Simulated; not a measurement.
# Mg6Ge4, r2SCAN: a self-consistent calculation at fixed positions

Program: an electronic-structure code (development build), plane waves with its own PAW datasets. The cell is a known structure type with other elements put in, then strained and with its atoms displaced. It was generated, and needn't be a real material.

## Input

Lengths are in Å, energies in eV and positions fractional. Keys for the starting density, mixing and convergence are left out.

```yaml
crystal:
  lattice:
    - [6.008646, 0.051866, 0.064836]
    - [0.051866, 5.997017, 0.030479]
    - [0.064836, 0.030479, 6.084067]
  atoms:
    - { symbol: Mg, position: [0.936271, 0.479191, 0.499517] }
    - { symbol: Mg, position: [0.993848, 0.496365, 0.042449] }
    - { symbol: Mg, position: [0.499984, 0.008137, 0.498917] }
    - { symbol: Mg, position: [0.019297, 0.044036, 0.472929] }
    - { symbol: Mg, position: [0.488874, 0.014871, 0.059223] }
    - { symbol: Mg, position: [0.560836, 0.512334, 0.976116] }
    - { symbol: Ge, position: [0.21462, 0.258855, 0.282665] }
    - { symbol: Ge, position: [0.212165, 0.715288, 0.760347] }
    - { symbol: Ge, position: [0.747766, 0.763586, 0.220136] }
    - { symbol: Ge, position: [0.707554, 0.228132, 0.793942] }
kpoints:
  mp_grid: { grid: [3, 3, 3], shift: [0.5, 0.5, 0.0] }
magnetization:
  spin_polarized: false
scf:
  occupations: { method: fermi_dirac, width: 0.1186 }
  lower_state_search: "off"
hamiltonian:
  pseudopotentials: { kind: paw }
  xc: r2scan
basis:
  ecutwfc: 500
```

## Result

- Free energy: -28766.0395 eV per cell, -2876.6040 eV per atom (its zero depends on the PAW datasets)
- Energy extrapolated to zero smearing: -28765.9726 eV per cell
- Valence electrons: 116
- k-points at the start of the run: 14
- Spin: not polarised

Electrons near each atom are the smooth valence density's integral over a sphere (radii in Å: Mg 1.40, Ge 1.40). The spheres may overlap, only waves up to 11 Å⁻¹ are summed, and the values aren't ionic charges.

| Atom | Electrons |
|---|---|
| Mg 1 | 9.11 |
| Mg 2 | 9.28 |
| Mg 3 | 9.05 |
| Mg 4 | 9.34 |
| Mg 5 | 9.26 |
| Mg 6 | 9.33 |
| Ge 7 | 13.37 |
| Ge 8 | 12.88 |
| Ge 9 | 13.24 |
| Ge 10 | 13.22 |

Long-wave Fourier components of the smooth valence density, as its integral over the cell times exp(-iG·r), in electrons:

| h k l | d, Å | Re | Im |
|---|---|---|---|
| 0 0 1 | 6.083 | 3.19 | -5.92 |
| 1 0 0 | 6.007 | 2.16 | 5.63 |
| 0 1 0 | 5.996 | -0.94 | -4.66 |
| 1 0 1 | 4.320 | -15.8 | 3.19 |
| 0 1 1 | 4.291 | -16.4 | 0.86 |
| 1 1 0 | 4.280 | -18.6 | -2.26 |
| 0 1 -1 | 4.249 | -14.5 | 10.2 |
| 1 0 -1 | 4.229 | -15.6 | 11.6 |
| 1 -1 0 | 4.208 | -16.5 | -2.57 |
| 1 1 1 | 3.538 | -6.80 | 49.0 |
| 1 -1 1 | 3.474 | 2.18 | -39.3 |
| 1 1 -1 | 3.465 | 12.7 | -39.2 |
| 1 -1 -1 | 3.448 | -8.76 | 33.1 |
| 0 0 2 | 3.041 | 2.96 | 2.96 |

This state isn't known to be the ground state.
